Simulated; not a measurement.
# Br6TeCs2, r2SCAN: a self-consistent calculation at fixed positions

Program: an electronic-structure code (development build), plane waves with its own PAW datasets. The cell is a known structure type with other elements put in, at an estimated volume, with no exact symmetry. It was generated, and needn't be a real material.

## Input

Lengths are in Å, energies in eV and positions fractional. Keys for the starting density, mixing and convergence are left out.

```yaml
crystal:
  lattice:
    - [0.14286907, 5.53455615, 5.43055476]
    - [5.58396844, 0.10628163, 5.4671422]
    - [5.65064543, 5.63782058, 0.03960464]
  atoms:
    - { symbol: Br, position: [0.762872, 0.263925, 0.206819] }
    - { symbol: Br, position: [0.226543, 0.77924, 0.221327] }
    - { symbol: Br, position: [0.27577, 0.720927, 0.772591] }
    - { symbol: Br, position: [0.756071, 0.238997, 0.754197] }
    - { symbol: Br, position: [0.234821, 0.224566, 0.763947] }
    - { symbol: Br, position: [0.755387, 0.760191, 0.242591] }
    - { symbol: Te, position: [0.033146, 0.009957, 0.972579] }
    - { symbol: Cs, position: [0.232987, 0.275503, 0.243478] }
    - { symbol: Cs, position: [0.746463, 0.738851, 0.762708] }
kpoints:
  mp_grid: { grid: [3, 3, 3], shift: [0.0, 0.0, 0.0] }
magnetization:
  spin_polarized: false
scf:
  occupations: { method: methfessel_paxton, width: 0.0176 }
  lower_state_search: "off"
hamiltonian:
  pseudopotentials: { kind: paw }
  xc: r2scan
basis:
  ecutwfc: 500
```

## Result

- Free energy: -35133.5281 eV per cell, -3903.7253 eV per atom (its zero depends on the PAW datasets)
- Energy extrapolated to zero smearing: -35133.5281 eV per cell
- Valence electrons: 76
- k-points at the start of the run: 14
- Spin: not polarised

Electrons near each atom are the smooth valence density's integral over a sphere (radii in Å: Br 1.40, Te 1.40, Cs 1.40). The spheres may overlap, only waves up to 11 Å⁻¹ are summed, and the values aren't ionic charges.

| Atom | Electrons |
|---|---|
| Br 1 | 6.08 |
| Br 2 | 6.17 |
| Br 3 | 6.08 |
| Br 4 | 6.09 |
| Br 5 | 6.31 |
| Br 6 | 6.09 |
| Te 7 | 14.12 |
| Cs 8 | 6.67 |
| Cs 9 | 6.67 |

Long-wave Fourier components of the smooth valence density, as the integral over the cell of the density times exp(-iG·r), in electrons:

| h k l | d, Å | Re | Im |
|---|---|---|---|
| 1 1 1 | 6.462 | 17.2 | -0.85 |
| 0 0 1 | 6.400 | 18.7 | 2.40 |
| 0 1 0 | 6.301 | 13.2 | -0.73 |
| 1 0 0 | 6.245 | 15.2 | -2.26 |
| 0 1 1 | 5.543 | 11.5 | 1.52 |
| 1 0 1 | 5.530 | 11.6 | -2.92 |
| 1 1 0 | 5.429 | 11.2 | -5.37 |
| 1 1 2 | 3.991 | 12.5 | -0.76 |
| 1 2 1 | 3.905 | 11.7 | -3.22 |
| 2 1 1 | 3.874 | 11.3 | -5.59 |
| 0 1 -1 | 3.874 | 11.1 | -2.40 |
| 1 0 -1 | 3.852 | 11.1 | -2.46 |
| 1 -1 0 | 3.843 | 11.7 | -0.30 |
| 1 2 2 | 3.383 | 9.69 | 0.21 |

This state isn't known to be the ground state.
